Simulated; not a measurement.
# H2Y2Al, r2SCAN: a self-consistent calculation at fixed positions

Program: an electronic-structure code (development build), plane waves with its own PAW datasets. The cell is a known structure type with other elements put in, at an estimated volume. It was generated, and needn't be a real material.

## Input

Lengths are in Å, energies in eV and positions fractional. Keys for the starting density, mixing and convergence are left out.

```yaml
crystal:
  lattice:
    - [1.909979, 3.308177, 0.0]
    - [-1.909979, 3.308177, 0.0]
    - [0.0, 0.0, 6.266941]
  atoms:
    - { symbol: H, position: [0.3333, 0.3334, 0.607] }
    - { symbol: H, position: [0.6667, 0.6666, 0.393] }
    - { symbol: "Y", position: [0.3333, 0.3334, 0.2265] }
    - { symbol: "Y", position: [0.6667, 0.6666, 0.7735] }
    - { symbol: Al, position: [0.0, 0.0, 0.0] }
kpoints:
  mp_grid: { grid: [5, 5, 3], shift: [0.0, 0.0, 0.0] }
magnetization:
  spin_polarized: false
scf:
  occupations: { method: gaussian, width: 0.0329 }
  lower_state_search: "off"
hamiltonian:
  pseudopotentials: { kind: paw }
  xc: r2scan
basis:
  ecutwfc: 500
```

## Result

- Free energy: -8291.0880 eV per cell, -1658.2176 eV per atom (its zero depends on the PAW datasets)
- Energy extrapolated to zero smearing: -8291.0865 eV per cell
- Valence electrons: 27
- k-points at the start of the run: 24
- Spin: not polarised

Electrons near each atom are the smooth valence density's integral over a sphere (radii in Å: H 0.66, Y 1.40, Al 1.40). The spheres may overlap, only waves up to 11 Å⁻¹ are summed, and the values aren't ionic charges.

| Atom | Electrons |
|---|---|
| H 1 | 0.64 |
| H 2 | 0.64 |
| Y 3 | 9.02 |
| Y 4 | 9.02 |
| Al 5 | 2.68 |

Long-wave Fourier components of the smooth valence density, as its integral over the cell times exp(-iG·r), in electrons:

| h k l | d, Å | Re | Im |
|---|---|---|---|
| 0 0 1 | 6.267 | 3.39 | 0.00 |
| 0 1 0 | 3.308 | -5.83 | 0.00 |
| 1 1 0 | 3.308 | -5.82 | 0.00 |
| 1 0 0 | 3.308 | -5.82 | 0.00 |
| 0 0 2 | 3.134 | -9.52 | 0.00 |
| 0 1 1 | 2.926 | -7.58 | 0.00 |
| 0 1 -1 | 2.926 | 8.17 | 0.00 |
| 1 0 1 | 2.926 | -7.58 | 0.00 |
| 1 0 -1 | 2.926 | 8.18 | 0.00 |
| 1 1 1 | 2.926 | 8.18 | 0.00 |
| 1 1 -1 | 2.926 | -7.58 | 0.00 |
| 0 1 2 | 2.275 | 0.55 | 0.00 |
| 0 1 -2 | 2.275 | 5.94 | 0.00 |
| 1 0 2 | 2.275 | 0.54 | 0.00 |

This state isn't known to be the ground state.
